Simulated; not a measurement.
# Mn3ZnN, HSE06: a self-consistent calculation at fixed positions

Program: an electronic-structure code (development build), plane waves with its own PAW datasets. The cell is strained, with displaced atoms. It was generated, and needn't be a real material.

## Input

Lengths are in Å, energies in eV and positions fractional. Keys for the starting density, mixing and convergence are left out.

```yaml
crystal:
  lattice:
    - [3.875645, 0.020348, 0.022144]
    - [0.020348, 3.859881, 0.013165]
    - [0.022144, 0.013165, 3.876573]
  atoms:
    - { symbol: Mn, position: [0.990889, 0.501418, 0.489654], spin: 4.5 }
    - { symbol: Mn, position: [0.510125, 0.002407, 0.506631], spin: 4.5 }
    - { symbol: Mn, position: [0.506007, 0.496036, 0.994152], spin: 4.5 }
    - { symbol: Zn, position: [0.999236, 0.993199, 0.995769], spin: 0.0 }
    - { symbol: "N", position: [0.497462, 0.489906, 0.499836], spin: 0.0 }
kpoints:
  mp_grid: { grid: [5, 5, 5], shift: [0, 0, 0] }
magnetization:
  spin_polarized: true
scf:
  occupations: { method: fermi_dirac }
hamiltonian:
  pseudopotentials: { kind: paw }
  xc: hse06
basis:
  ecutwfc: 420
```

## Result

- Free energy: -15397.5097 eV per cell, -3079.5019 eV per atom (its zero depends on the PAW datasets)
- Energy extrapolated to zero smearing: -15397.4962 eV per cell
- Valence electrons: 62
- k-points at the start of the run: 63
- Spin: collinear
- Total spin moment of the cell: about 10.6 μB

Electrons near each atom are the smooth valence density's integral over a sphere (radii in Å: Mn 1.40, Zn 1.40, N 1.02). The spheres may overlap, only waves up to 11 Å⁻¹ are summed, and the values aren't ionic charges. The spin moments are the program's own, from other spheres that don't overlap.

| Atom | Electrons | Spin moment, μB |
|---|---|---|
| Mn 1 | 14.96 | 3.19 |
| Mn 2 | 14.99 | 3.14 |
| Mn 3 | 14.96 | 3.19 |
| Zn 4 | 11.57 | -0.21 |
| N 5 | 5.32 | -0.07 |

Long-wave Fourier components of the smooth valence density, as its integral over the cell times exp(-iG·r), in electrons:

| h k l | d, Å | Re | Im |
|---|---|---|---|
| 0 0 1 | 3.876 | -6.16 | 0.41 |
| 1 0 0 | 3.875 | -6.17 | 1.88 |
| 0 1 0 | 3.860 | -6.17 | -0.21 |
| 1 0 1 | 2.756 | 1.39 | -1.92 |
| 1 1 0 | 2.749 | 1.39 | 0.81 |
| 0 1 1 | 2.744 | 1.36 | 1.27 |
| 0 1 -1 | 2.726 | 1.33 | -0.53 |
| 1 0 -1 | 2.725 | 1.38 | 0.47 |
| 1 -1 0 | 2.720 | 1.36 | -1.24 |
| 1 1 1 | 2.256 | 29.6 | 0.45 |
| 1 -1 1 | 2.230 | 29.3 | 0.17 |
| 1 1 -1 | 2.229 | 29.4 | -0.92 |
| 1 -1 -1 | 2.223 | 29.3 | -1.19 |
| 0 0 2 | 1.938 | 29.9 | 1.21 |

This state isn't known to be the ground state.
